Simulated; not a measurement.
# Cu2Bi4S8K2, a composed functional: a self-consistent calculation at fixed positions

Program: an electronic-structure code (development build), plane waves with its own PAW datasets. The cell is strained, with displaced atoms. It was generated, and needn't be a real material.

## Input

Lengths are in Å, energies in eV and positions fractional. Keys for the starting density, mixing and convergence are left out.

```yaml
crystal:
  lattice:
    - [4.061781, -0.008392, -0.009471]
    - [2.045238, -6.949299, -0.002542]
    - [0.033534, 0.004543, -14.41297]
  atoms:
    - { symbol: Cu, position: [0.115061, 0.682496, 0.512417] }
    - { symbol: Cu, position: [0.814996, 0.307592, 0.017082] }
    - { symbol: Bi, position: [0.341417, 0.245094, 0.836343] }
    - { symbol: Bi, position: [0.612145, 0.762664, 0.329868] }
    - { symbol: S, position: [0.248029, 0.491288, 0.375606] }
    - { symbol: S, position: [0.802042, 0.511091, 0.862881] }
    - { symbol: S, position: [0.222438, 0.464845, 0.646587] }
    - { symbol: S, position: [0.704171, 0.541021, 0.14696] }
    - { symbol: Bi, position: [0.654856, 0.69938, 0.699265] }
    - { symbol: Bi, position: [0.332968, 0.300755, 0.213967] }
    - { symbol: S, position: [0.038344, 0.949277, 0.779406] }
    - { symbol: S, position: [0.977378, 0.050911, 0.271639] }
    - { symbol: K, position: [0.074726, 0.789139, 0.982921] }
    - { symbol: K, position: [0.910372, 0.220634, 0.498546] }
    - { symbol: S, position: [0.393544, 0.143796, 0.009481] }
    - { symbol: S, position: [0.532794, 0.862071, 0.487191] }
kpoints:
  mp_grid: { grid: [5, 3, 2], shift: [0.5, 0.0, 0.0] }
magnetization:
  spin_polarized: false
scf:
  occupations: { method: gaussian, width: 0.2847 }
  lower_state_search: "off"
hamiltonian:
  pseudopotentials: { kind: paw }
  xc:
    exchange: { pbe: { weight: 1.0, kappa: 1.228, mu: 0.1454 } }
    correlation: lda
basis:
  ecutwfc: 420
```

## Result

- Free energy: -73057.3350 eV per cell, -4566.0834 eV per atom (its zero depends on the PAW datasets)
- Energy extrapolated to zero smearing: -73057.3343 eV per cell
- Valence electrons: 164
- k-points at the start of the run: 16
- Spin: not polarised

Electrons near each atom are the smooth valence density's integral over a sphere (radii in Å: Cu 1.40, Bi 1.40, S 1.32, K 1.40). The spheres may overlap, only waves up to 11 Å⁻¹ are summed, and the values aren't ionic charges.

| Atom | Electrons |
|---|---|
| Cu 1 | 18.53 |
| Cu 2 | 18.51 |
| Bi 3 | 12.71 |
| Bi 4 | 12.73 |
| S 5 | 5.38 |
| S 6 | 5.39 |
| S 7 | 5.37 |
| S 8 | 5.31 |
| Bi 9 | 12.67 |
| Bi 10 | 12.65 |
| S 11 | 5.27 |
| S 12 | 5.30 |
| K 13 | 7.84 |
| K 14 | 7.84 |
| S 15 | 5.41 |
| S 16 | 5.51 |

Long-wave Fourier components of the smooth valence density, as its integral over the cell times exp(-iG·r), in electrons:

| h k l | d, Å | Re | Im |
|---|---|---|---|
| 0 0 1 | 14.413 | -0.92 | -0.92 |
| 0 0 2 | 7.206 | 12.4 | 8.07 |
| 0 1 0 | 6.945 | -21.0 | -0.41 |
| 0 1 -1 | 6.258 | 8.70 | -41.2 |
| 0 1 1 | 6.255 | -4.75 | -42.9 |
| 0 1 -2 | 5.002 | -2.88 | -10.4 |
| 0 1 2 | 4.999 | -5.07 | 9.56 |
| 0 0 3 | 4.804 | 0.10 | 1.75 |
| 0 1 -3 | 3.952 | -3.78 | 7.50 |
| 0 1 3 | 3.950 | 6.24 | 7.56 |
| 1 1 0 | 3.903 | -5.60 | 0.12 |
| 1 0 0 | 3.894 | 7.50 | 0.10 |
| 1 1 1 | 3.771 | 5.11 | -15.7 |
| 1 0 1 | 3.764 | -2.07 | 18.3 |

This state isn't known to be the ground state.
